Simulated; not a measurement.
# K, PBE: a self-consistent calculation at fixed positions

Program: an electronic-structure code (development build), plane waves with its own PAW datasets. The system is an isolated atom, molecule or cluster in a periodic box.

## Input

Lengths are in Å, energies in eV and positions fractional. Keys for the starting density, mixing and convergence are left out.

```yaml
crystal:
  lattice:
    - [8.92025, 0.0, 0.0]
    - [0.0, 7.910981, 0.0]
    - [0.0, 0.0, 6.483269]
  atoms:
    - { symbol: K, position: [0.112018, 0.234641, 0.504868] }
kpoints:
  mp_grid: { grid: [1, 1, 1], shift: [0.0, 0.0, 0.0] }
magnetization:
  spin_polarized: false
scf:
  occupations: { method: fermi_dirac }
  lower_state_search: "off"
hamiltonian:
  pseudopotentials: { kind: paw }
  xc: pbe
basis:
  ecutwfc: 420
```

## Result

- Free energy: -1537.3989 eV per cell, -1537.3989 eV per atom (its zero depends on the PAW datasets)
- Energy extrapolated to zero smearing: -1537.3296 eV per cell
- Valence electrons: 9
- k-points at the start of the run: 1
- Spin: not polarised

Electrons near each atom are the smooth valence density's integral over a sphere (radii in Å: K 1.40). The spheres may overlap, only waves up to 11 Å⁻¹ are summed, and the values aren't ionic charges.

| Atom | Electrons |
|---|---|
| K 1 | 7.77 |

Long-wave Fourier components of the smooth valence density, as its integral over the cell times exp(-iG·r), in electrons:

| h k l | d, Å | Re | Im |
|---|---|---|---|
| 1 0 0 | 8.920 | 6.15 | -5.22 |
| 0 1 0 | 7.911 | 0.75 | -7.78 |
| 0 0 1 | 6.483 | -7.35 | 0.23 |
| 1 1 0 | 5.919 | -4.15 | -5.97 |
| 1 -1 0 | 5.919 | 5.21 | 5.06 |
| 1 0 1 | 5.244 | -5.13 | 4.64 |
| 1 0 -1 | 5.244 | -5.41 | 4.31 |
| 0 1 1 | 5.014 | -0.45 | 6.79 |
| 0 1 -1 | 5.014 | -0.86 | 6.75 |
| 2 0 0 | 4.460 | 1.07 | -6.48 |
| 1 1 1 | 4.371 | 3.83 | 5.17 |
| 1 1 -1 | 4.371 | 3.51 | 5.40 |
| 1 -1 1 | 4.371 | -4.75 | -4.34 |
| 1 -1 -1 | 4.371 | -4.48 | -4.62 |

This state isn't known to be the ground state.
